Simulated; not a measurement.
# I6Tl2Pb2, r2SCAN: a self-consistent calculation at fixed positions

Program: an electronic-structure code (development build), plane waves with its own PAW datasets. The cell is strained, with displaced atoms. It was generated, and needn't be a real material.

## Input

Lengths are in Å, energies in eV and positions fractional. Keys for the starting density, mixing and convergence are left out.

```yaml
crystal:
  lattice:
    - [4.586574, 0.018368, -0.030332]
    - [2.263729, -7.281366, 0.029149]
    - [0.077762, 0.070601, -11.619362]
  atoms:
    - { symbol: I, position: [0.964041, 0.126923, 0.7726] }
    - { symbol: I, position: [0.083952, 0.78901, 0.240275] }
    - { symbol: Tl, position: [0.320092, 0.516977, 0.713956] }
    - { symbol: Tl, position: [0.799151, 0.492835, 0.266227] }
    - { symbol: I, position: [0.614832, 0.694392, 0.948993] }
    - { symbol: I, position: [0.418749, 0.259162, 0.445894] }
    - { symbol: I, position: [0.335942, 0.310469, 0.05916] }
    - { symbol: I, position: [0.663367, 0.709111, 0.558054] }
    - { symbol: Pb, position: [0.050639, 0.96124, 0.995178] }
    - { symbol: Pb, position: [0.997662, 0.015013, 0.498398] }
kpoints:
  mp_grid: { grid: [4, 3, 2], shift: [0.5, 0.5, 0.5] }
magnetization:
  spin_polarized: false
scf:
  occupations: { method: fermi_dirac }
  lower_state_search: "off"
hamiltonian:
  pseudopotentials: { kind: paw }
  xc: r2scan
basis:
  ecutwfc: 500
```

## Result

- Free energy: -91933.1887 eV per cell, -9193.3189 eV per atom (its zero depends on the PAW datasets)
- Energy extrapolated to zero smearing: -91933.1886 eV per cell
- Valence electrons: 156
- k-points at the start of the run: 12
- Spin: not polarised

Electrons near each atom are the smooth valence density's integral over a sphere (radii in Å: I 1.40, Tl 1.40, Pb 1.40). The spheres may overlap, only waves up to 11 Å⁻¹ are summed, and the values aren't ionic charges.

| Atom | Electrons |
|---|---|
| I 1 | 15.13 |
| I 2 | 15.13 |
| Tl 3 | 11.16 |
| Tl 4 | 11.20 |
| I 5 | 15.14 |
| I 6 | 15.15 |
| I 7 | 15.09 |
| I 8 | 15.13 |
| Pb 9 | 11.92 |
| Pb 10 | 11.88 |

Long-wave Fourier components of the smooth valence density, as the integral over the cell of the density times exp(-iG·r), in electrons:

| h k l | d, Å | Re | Im |
|---|---|---|---|
| 0 0 1 | 11.618 | -0.54 | -0.55 |
| 0 1 0 | 7.290 | 0.01 | 6.02 |
| 0 1 -1 | 6.209 | -4.40 | -2.69 |
| 0 1 1 | 6.142 | 3.00 | 10.4 |
| 0 0 2 | 5.809 | 18.8 | -1.04 |
| 0 1 -2 | 4.570 | 9.67 | -10.0 |
| 0 1 2 | 4.516 | 20.8 | 5.08 |
| 1 0 0 | 4.385 | 7.50 | -3.95 |
| 1 1 0 | 4.365 | 14.8 | 0.33 |
| 1 0 1 | 4.125 | -1.14 | -12.9 |
| 1 1 1 | 4.098 | 17.2 | 3.56 |
| 1 0 -1 | 4.080 | 9.01 | -4.36 |
| 1 1 -1 | 4.074 | -10.9 | -13.8 |
| 0 0 3 | 3.873 | 1.10 | 2.43 |

This state isn't known to be the ground state.
